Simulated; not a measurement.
# Si6N8, PBE: a self-consistent calculation at fixed positions

Program: an electronic-structure code (development build), plane waves with its own PAW datasets. The cell matches entry 2102550 of the Crystallography Open Database, at 1.024 times its volume per atom.

## Input

Lengths are in Å, energies in eV and positions fractional. Keys for the starting density, mixing and convergence are left out.

```yaml
crystal:
  lattice:
    - [3.831919, 6.637075, 0.0]
    - [-3.831919, 6.637075, 0.0]
    - [0.0, 0.0, 2.929017]
  atoms:
    - { symbol: Si, position: [0.76848, 0.40608, 0.25] }
    - { symbol: Si, position: [0.59392, 0.17456, 0.75] }
    - { symbol: Si, position: [0.82544, 0.76848, 0.25] }
    - { symbol: Si, position: [0.23152, 0.59392, 0.75] }
    - { symbol: Si, position: [0.40608, 0.82544, 0.25] }
    - { symbol: Si, position: [0.17456, 0.23152, 0.75] }
    - { symbol: "N", position: [0.0305, 0.29974, 0.25] }
    - { symbol: "N", position: [0.70026, 0.33024, 0.75] }
    - { symbol: "N", position: [0.66976, 0.0305, 0.25] }
    - { symbol: "N", position: [0.9695, 0.70026, 0.75] }
    - { symbol: "N", position: [0.29974, 0.66976, 0.25] }
    - { symbol: "N", position: [0.33024, 0.9695, 0.75] }
    - { symbol: "N", position: [0.66666, 0.66667, 0.25] }
    - { symbol: "N", position: [0.33333, 0.33333, 0.75] }
kpoints:
  mp_grid: { grid: [3, 3, 6], shift: [0.0, 0.0, 0.0] }
magnetization:
  spin_polarized: false
scf:
  occupations: { method: fermi_dirac }
  lower_state_search: "off"
hamiltonian:
  pseudopotentials: { kind: paw }
  xc: pbe
basis:
  ecutwfc: 420
```

## Result

- Free energy: -6901.8074 eV per cell, -492.9862 eV per atom (its zero depends on the PAW datasets)
- Energy extrapolated to zero smearing: -6901.8074 eV per cell
- Valence electrons: 64
- k-points at the start of the run: 12
- Spin: not polarised

Electrons near each atom are the smooth valence density's integral over a sphere (radii in Å: Si 1.40, N 1.02). The spheres may overlap, only waves up to 11 Å⁻¹ are summed, and the values aren't ionic charges.

| Atom | Electrons |
|---|---|
| Si 1 | 5.52 |
| Si 2 | 5.52 |
| Si 3 | 5.52 |
| Si 4 | 5.52 |
| Si 5 | 5.52 |
| Si 6 | 5.52 |
| N 7 | 5.31 |
| N 8 | 5.31 |
| N 9 | 5.31 |
| N 10 | 5.31 |
| N 11 | 5.31 |
| N 12 | 5.31 |
| N 13 | 5.34 |
| N 14 | 5.34 |

Long-wave Fourier components of the smooth valence density, as its integral over the cell times exp(-iG·r), in electrons:

| h k l | d, Å | Re | Im |
|---|---|---|---|
| 0 1 0 | 6.637 | -4.41 | 0.00 |
| 1 1 0 | 6.637 | -4.41 | 0.00 |
| 1 0 0 | 6.637 | -4.41 | 0.00 |
| 1 2 0 | 3.832 | -5.41 | 0.00 |
| 1 -1 0 | 3.832 | -5.41 | 0.00 |
| 2 1 0 | 3.832 | -5.41 | 0.00 |
| 0 2 0 | 3.318 | -9.80 | 0.00 |
| 2 2 0 | 3.318 | -9.80 | 0.00 |
| 2 0 0 | 3.318 | -9.80 | 0.00 |
| 0 1 1 | 2.680 | 5.62 | 0.00 |
| 0 1 -1 | 2.680 | -5.62 | 0.00 |
| 1 0 1 | 2.680 | 5.62 | 0.00 |
| 1 0 -1 | 2.680 | -5.62 | 0.00 |
| 1 1 1 | 2.680 | -5.62 | 0.00 |

This state isn't known to be the ground state.
